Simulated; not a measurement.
# Sc2B2O6, r2SCAN: a self-consistent calculation at fixed positions

Program: an electronic-structure code (development build), plane waves with its own PAW datasets. The cell is a known structure type with other elements put in, then strained and with its atoms displaced. It was generated, and needn't be a real material.

## Input

Lengths are in Å, energies in eV and positions fractional. Keys for the starting density, mixing and convergence are left out.

```yaml
crystal:
  lattice:
    - [2.414338, 3.985447, 0.122398]
    - [-2.443933, 4.002534, 0.159001]
    - [-0.028017, -2.494517, 4.692119]
  atoms:
    - { symbol: Sc, position: [0.004534, 0.006966, 0.994923] }
    - { symbol: Sc, position: [0.506659, 0.510635, 0.518045] }
    - { symbol: B, position: [0.255266, 0.245928, 0.749517] }
    - { symbol: B, position: [0.737418, 0.737471, 0.2474] }
    - { symbol: O, position: [0.557443, 0.240377, 0.758608] }
    - { symbol: O, position: [0.953384, 0.552368, 0.751054] }
    - { symbol: O, position: [0.235993, 0.962207, 0.734977] }
    - { symbol: O, position: [0.446065, 0.739387, 0.249503] }
    - { symbol: O, position: [0.03883, 0.45514, 0.260941] }
    - { symbol: O, position: [0.744751, 0.069136, 0.246129] }
kpoints:
  mp_grid: { grid: [5, 5, 4], shift: [0.5, 0.5, 0.0] }
magnetization:
  spin_polarized: false
scf:
  occupations: { method: gaussian, width: 0.0474 }
  lower_state_search: "off"
hamiltonian:
  pseudopotentials: { kind: paw }
  xc: r2scan
basis:
  ecutwfc: 500
```

## Result

- Free energy: -8021.1760 eV per cell, -802.1176 eV per atom (its zero depends on the PAW datasets)
- Energy extrapolated to zero smearing: -8021.1760 eV per cell
- Valence electrons: 64
- k-points at the start of the run: 51
- Spin: not polarised

Electrons near each atom are the smooth valence density's integral over a sphere (radii in Å: Sc 1.40, B 1.15, O 0.95). The spheres may overlap, only waves up to 11 Å⁻¹ are summed, and the values aren't ionic charges.

| Atom | Electrons |
|---|---|
| Sc 1 | 10.34 |
| Sc 2 | 10.28 |
| B 3 | 5.05 |
| B 4 | 4.58 |
| O 5 | 6.01 |
| O 6 | 5.90 |
| O 7 | 6.04 |
| O 8 | 6.02 |
| O 9 | 5.92 |
| O 10 | 5.84 |

Long-wave Fourier components of the smooth valence density, as the integral over the cell of the density times exp(-iG·r), in electrons:

| h k l | d, Å | Re | Im |
|---|---|---|---|
| 0 0 1 | 4.777 | -0.33 | 1.15 |
| 0 1 0 | 4.049 | -0.24 | -0.60 |
| 1 0 0 | 4.000 | 0.40 | 0.50 |
| 1 1 -1 | 3.773 | 0.89 | 0.97 |
| 1 1 0 | 3.592 | 8.40 | -1.44 |
| 1 0 -1 | 3.546 | 6.81 | 0.22 |
| 0 1 -1 | 3.523 | 7.57 | -1.64 |
| 0 1 1 | 2.784 | 16.8 | -0.38 |
| 1 0 1 | 2.740 | 16.3 | 0.34 |
| 1 1 -2 | 2.576 | 15.9 | 0.78 |
| 1 -1 0 | 2.429 | 0.32 | -0.40 |
| 1 1 1 | 2.409 | -0.13 | 0.89 |
| 0 0 2 | 2.388 | -14.3 | -0.79 |
| 1 2 -1 | 2.338 | 0.29 | -0.10 |

This state isn't known to be the ground state.
